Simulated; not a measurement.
# NiRh2Se4N, PBE: a self-consistent calculation at fixed positions

Program: an electronic-structure code (development build), plane waves with its own PAW datasets. The cell is a crystal's, with a point defect. It was generated, and needn't be a real material.

## Input

Lengths are in Å, energies in eV and positions fractional. Keys for the starting density, mixing and convergence are left out.

```yaml
crystal:
  lattice:
    - [-0.025542, 3.809956, -0.025631]
    - [6.544686, -0.043972, -0.101104]
    - [-2.977141, 1.963536, -5.451473]
  atoms:
    - { symbol: Ni, position: [0.017813, 0.955497, 0.970166] }
    - { symbol: Rh, position: [0.271637, 0.696778, 0.464517] }
    - { symbol: Rh, position: [0.720555, 0.283982, 0.526623] }
    - { symbol: Se, position: [0.370068, 0.960888, 0.274551] }
    - { symbol: Se, position: [0.608763, 0.024037, 0.720644] }
    - { symbol: Se, position: [0.88099, 0.443882, 0.235141] }
    - { symbol: Se, position: [0.149053, 0.539511, 0.754181] }
    - { symbol: "N", position: [0.545304, 0.459312, 0.994474] }
kpoints:
  mp_grid: { grid: [5, 3, 4], shift: [0.5, 0.5, 0.5] }
magnetization:
  spin_polarized: false
scf:
  occupations: { method: fermi_dirac }
  lower_state_search: "off"
hamiltonian:
  pseudopotentials: { kind: paw }
  xc: pbe
total_charge: 2
basis:
  ecutwfc: 420
```

## Result

- Free energy: -40927.9964 eV per cell, -5115.9996 eV per atom (its zero depends on the PAW datasets)
- Energy extrapolated to zero smearing: -40927.8936 eV per cell
- Valence electrons: 119
- k-points at the start of the run: 30
- Spin: not polarised

Electrons near each atom are the smooth valence density's integral over a sphere (radii in Å: Ni 1.38, Rh 1.40, Se 1.40, N 1.02). The spheres may overlap, only waves up to 11 Å⁻¹ are summed, and the values aren't ionic charges.

| Atom | Electrons |
|---|---|
| Ni 1 | 17.25 |
| Rh 2 | 16.15 |
| Rh 3 | 16.13 |
| Se 4 | 14.74 |
| Se 5 | 14.73 |
| Se 6 | 14.83 |
| Se 7 | 14.92 |
| N 8 | 4.22 |

Long-wave Fourier components of the smooth valence density, as its integral over the cell times exp(-iG·r), in electrons:

| h k l | d, Å | Re | Im |
|---|---|---|---|
| 0 1 0 | 5.795 | 4.29 | 2.87 |
| 0 0 1 | 5.483 | -11.2 | 2.39 |
| 0 1 -1 | 5.441 | 10.9 | 0.45 |
| 1 0 1 | 3.614 | 15.8 | -0.21 |
| 1 0 0 | 3.583 | 5.42 | -3.39 |
| 1 -1 1 | 3.311 | 17.8 | -3.55 |
| 0 1 1 | 3.292 | 12.2 | 5.64 |
| 1 1 0 | 3.270 | 17.3 | 3.07 |
| 0 2 -1 | 3.264 | 13.6 | 6.85 |
| 0 1 -2 | 3.096 | 15.6 | -2.58 |
| 0 2 0 | 2.897 | 33.0 | 10.1 |
| 1 1 1 | 2.869 | -37.9 | 0.73 |
| 1 -1 0 | 2.865 | -39.1 | -3.74 |
| 1 -1 2 | 2.804 | 32.0 | -2.29 |

This state isn't known to be the ground state.
